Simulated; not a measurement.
# ReCaBa2O6, PBE +U: a self-consistent calculation at fixed positions

Program: an electronic-structure code (development build), plane waves with its own PAW datasets. The cell is a known structure type with other elements put in, at an estimated volume. It was generated, and needn't be a real material.

## Input

Lengths are in Å, energies in eV and positions fractional. Keys for the starting density, mixing and convergence are left out.

```yaml
crystal:
  lattice:
    - [0.0, 4.22741703, 4.22741703]
    - [4.22741703, 0.0, 4.22741703]
    - [4.22741703, 4.22741703, 0.0]
  atoms:
    - { symbol: Re, position: [0.0, 0.0, 0.0], spin: 1.0 }
    - { symbol: Ca, position: [0.5, 0.5, 0.5] }
    - { symbol: Ba, position: [0.25, 0.25, 0.25] }
    - { symbol: Ba, position: [0.75, 0.75, 0.75] }
    - { symbol: O, position: [0.769668214, 0.230331786, 0.230331786] }
    - { symbol: O, position: [0.230331786, 0.769668214, 0.769668214] }
    - { symbol: O, position: [0.230331786, 0.769668214, 0.230331786] }
    - { symbol: O, position: [0.769668214, 0.230331786, 0.769668214] }
    - { symbol: O, position: [0.230331786, 0.230331786, 0.769668214] }
    - { symbol: O, position: [0.769668214, 0.769668214, 0.230331786] }
kpoints:
  mp_grid: { grid: [4, 4, 4], shift: [0.0, 0.0, 0.0] }
magnetization:
  spin_polarized: true
scf:
  occupations: { method: gaussian, width: 0.0176 }
hamiltonian:
  pseudopotentials: { kind: paw }
  xc: pbe
  hubbard:
    projectors: all-electron-ortho-atomic
    sites: [{ species: Re, l: d, u_eff: 3.72 }]
basis:
  ecutwfc: 420
```

## Result

- Free energy: -27994.8185 eV per cell, -2799.4819 eV per atom (its zero depends on the PAW datasets)
- Energy extrapolated to zero smearing: -27994.8185 eV per cell
- Valence electrons: 81
- k-points at the start of the run: 36 (the crystal's symmetry wasn't imposed)
- Spin: collinear
- Total spin moment of the cell: about 1.0 μB

Electrons near each atom are the smooth valence density's integral over a sphere (radii in Å: Re 1.40, Ca 1.40, Ba 1.40, O 0.95). The spheres may overlap, only waves up to 11 Å⁻¹ are summed, and the values aren't ionic charges. The spin moments are the program's own, from other spheres that don't overlap.

| Atom | Electrons | Spin moment, μB |
|---|---|---|
| Re 1 | 14.40 | 0.49 |
| Ca 2 | 8.79 | 0.01 |
| Ba 3 | 7.34 | 0.01 |
| Ba 4 | 7.34 | 0.01 |
| O 5 | 5.70 | 0.01 |
| O 6 | 5.70 | 0.01 |
| O 7 | 5.70 | 0.01 |
| O 8 | 5.70 | 0.01 |
| O 9 | 5.70 | 0.01 |
| O 10 | 5.70 | 0.01 |

Eigenvalues of the Hubbard occupation matrices (spin up; spin down):

- Re 1 5d: 0.44 0.44 0.46 0.46 0.95; 0.33 0.38 0.38 0.42 0.42

Long-wave Fourier components of the smooth valence density, as the integral over the cell of the density times exp(-iG·r), in electrons:

| h k l | d, Å | Re | Im |
|---|---|---|---|
| 0 0 1 | 4.881 | 7.73 | 0.00 |
| 0 1 0 | 4.881 | 7.71 | 0.00 |
| 1 0 0 | 4.881 | 7.73 | 0.00 |
| 1 1 1 | 4.881 | 7.73 | 0.00 |
| 0 1 1 | 4.227 | 17.5 | 0.00 |
| 1 0 1 | 4.227 | 17.5 | 0.00 |
| 1 1 0 | 4.227 | 17.5 | 0.00 |
| 0 1 -1 | 2.989 | 11.8 | 0.00 |
| 1 0 -1 | 2.989 | 11.9 | 0.00 |
| 1 1 2 | 2.989 | 11.9 | 0.00 |
| 1 2 1 | 2.989 | 11.8 | 0.00 |
| 1 -1 0 | 2.989 | 11.8 | 0.00 |
| 2 1 1 | 2.989 | 11.9 | 0.00 |
| 0 1 2 | 2.549 | 0.81 | 0.00 |

This state isn't known to be the ground state.
